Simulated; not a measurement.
# YGe2Al2, PBE: a self-consistent calculation at fixed positions

Program: an electronic-structure code (development build), plane waves with its own PAW datasets. The cell is disordered. It was generated, and needn't be a real material.

## Input

Lengths are in Å, energies in eV and positions fractional. Keys for the starting density, mixing and convergence are left out.

```yaml
crystal:
  lattice:
    - [4.192874, 0.478772, -0.62008]
    - [-0.306838, 4.608899, 0.671965]
    - [0.65743, 0.212831, 5.681082]
  atoms:
    - { symbol: "Y", position: [0.588053, 0.061083, 0.155941] }
    - { symbol: Ge, position: [0.065673, 0.541996, 0.029508] }
    - { symbol: Ge, position: [0.549239, 0.672535, 0.779731] }
    - { symbol: Al, position: [0.367203, 0.206084, 0.629828] }
    - { symbol: Al, position: [0.858519, 0.49009, 0.453787] }
kpoints:
  mp_grid: { grid: [4, 4, 3], shift: [0.0, 0.5, 0.5] }
magnetization:
  spin_polarized: false
scf:
  occupations: { method: fermi_dirac }
  lower_state_search: "off"
hamiltonian:
  pseudopotentials: { kind: paw }
  xc: pbe
basis:
  ecutwfc: 420
```

## Result

- Free energy: -13513.7694 eV per cell, -2702.7539 eV per atom (its zero depends on the PAW datasets)
- Energy extrapolated to zero smearing: -13513.7226 eV per cell
- Valence electrons: 45
- k-points at the start of the run: 24
- Spin: not polarised

Electrons near each atom are the smooth valence density's integral over a sphere (radii in Å: Y 1.40, Ge 1.40, Al 1.40). The spheres may overlap, only waves up to 11 Å⁻¹ are summed, and the values aren't ionic charges.

| Atom | Electrons |
|---|---|
| Y 1 | 8.86 |
| Ge 2 | 12.95 |
| Ge 3 | 13.08 |
| Al 4 | 2.15 |
| Al 5 | 2.15 |

Long-wave Fourier components of the smooth valence density, as its integral over the cell times exp(-iG·r), in electrons:

| h k l | d, Å | Re | Im |
|---|---|---|---|
| 0 0 1 | 5.635 | 16.0 | 3.64 |
| 0 1 0 | 4.596 | -10.8 | 8.92 |
| 1 0 0 | 4.262 | -6.58 | 2.78 |
| 0 1 1 | 3.908 | -17.4 | -3.62 |
| 1 0 -1 | 3.453 | 5.22 | 5.87 |
| 1 0 1 | 3.348 | 3.85 | -9.68 |
| 0 1 -1 | 3.293 | 2.70 | 10.5 |
| 1 1 0 | 3.174 | -10.2 | 0.71 |
| 1 -1 0 | 3.079 | -8.00 | 8.36 |
| 1 1 1 | 2.885 | 5.17 | 11.7 |
| 1 -1 -1 | 2.875 | -5.09 | -9.03 |
| 0 0 2 | 2.817 | -1.49 | -4.59 |
| 1 1 -1 | 2.659 | -20.4 | 1.01 |
| 0 1 2 | 2.611 | -9.47 | -6.85 |

This state isn't known to be the ground state.
